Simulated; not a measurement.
# SH, a composed functional: a self-consistent calculation at fixed positions

Program: an electronic-structure code (development build), plane waves with its own PAW datasets. The system is an isolated atom, molecule or cluster in a periodic box.

## Input

Lengths are in Å, energies in eV and positions fractional. Keys for the starting density, mixing and convergence are left out.

```yaml
crystal:
  lattice:
    - [10.269454, 0.0, 0.0]
    - [0.0, 9.455687, 0.0]
    - [0.0, 0.0, 9.513455]
  atoms:
    - { symbol: S, position: [0.557167761, 0.479965751, 0.468108129], spin: 1.0 }
    - { symbol: H, position: [0.442832239, 0.520034249, 0.531891871], spin: 0.0 }
kpoints:
  mp_grid: { grid: [1, 1, 1], shift: [0, 0, 0] }
magnetization:
  spin_polarized: true
scf:
  occupations: { method: methfessel_paxton, width: 0.1743 }
hamiltonian:
  pseudopotentials: { kind: paw }
  xc:
    exchange: pbe
    correlation: pbe
    exx: [{ coeff: 0.238, omega: 0.622 }, { coeff: 0.116 }]
basis:
  ecutwfc: 420
```

## Result

- Free energy: -917.0298 eV per cell, -458.5149 eV per atom (its zero depends on the PAW datasets)
- Energy extrapolated to zero smearing: -917.0298 eV per cell
- Valence electrons: 7
- k-points at the start of the run: 1
- Spin: collinear
- Total spin moment of the cell: about 1.0 μB

Electrons near each atom are the smooth valence density's integral over a sphere (radii in Å: S 1.32, H 0.66). The spheres may overlap, only waves up to 11 Å⁻¹ are summed, and the values aren't ionic charges. The spin moments are the program's own, from other spheres that don't overlap.

| Atom | Electrons | Spin moment, μB |
|---|---|---|
| S 1 | 5.14 | 0.14 |
| H 2 | 0.73 | -0.01 |

Long-wave Fourier components of the smooth valence density, as its integral over the cell times exp(-iG·r), in electrons:

| h k l | d, Å | Re | Im |
|---|---|---|---|
| 1 0 0 | 10.270 | -6.13 | 1.70 |
| 0 0 1 | 9.514 | -6.32 | -0.95 |
| 0 1 0 | 9.456 | -6.33 | -0.59 |
| 1 0 1 | 6.979 | 5.97 | -0.70 |
| 1 0 -1 | 6.979 | 5.12 | -2.33 |
| 1 1 0 | 6.956 | 5.81 | -1.00 |
| 1 -1 0 | 6.956 | 5.30 | -2.02 |
| 0 1 1 | 6.707 | 5.66 | 1.39 |
| 0 1 -1 | 6.707 | 5.79 | -0.31 |
| 1 1 1 | 5.615 | -5.59 | 0.13 |
| 1 1 -1 | 5.615 | -4.93 | 1.62 |
| 1 -1 1 | 5.615 | -5.23 | 1.09 |
| 1 -1 -1 | 5.615 | -4.34 | 2.53 |
| 2 0 0 | 5.135 | 4.06 | -2.51 |

This state isn't known to be the ground state.
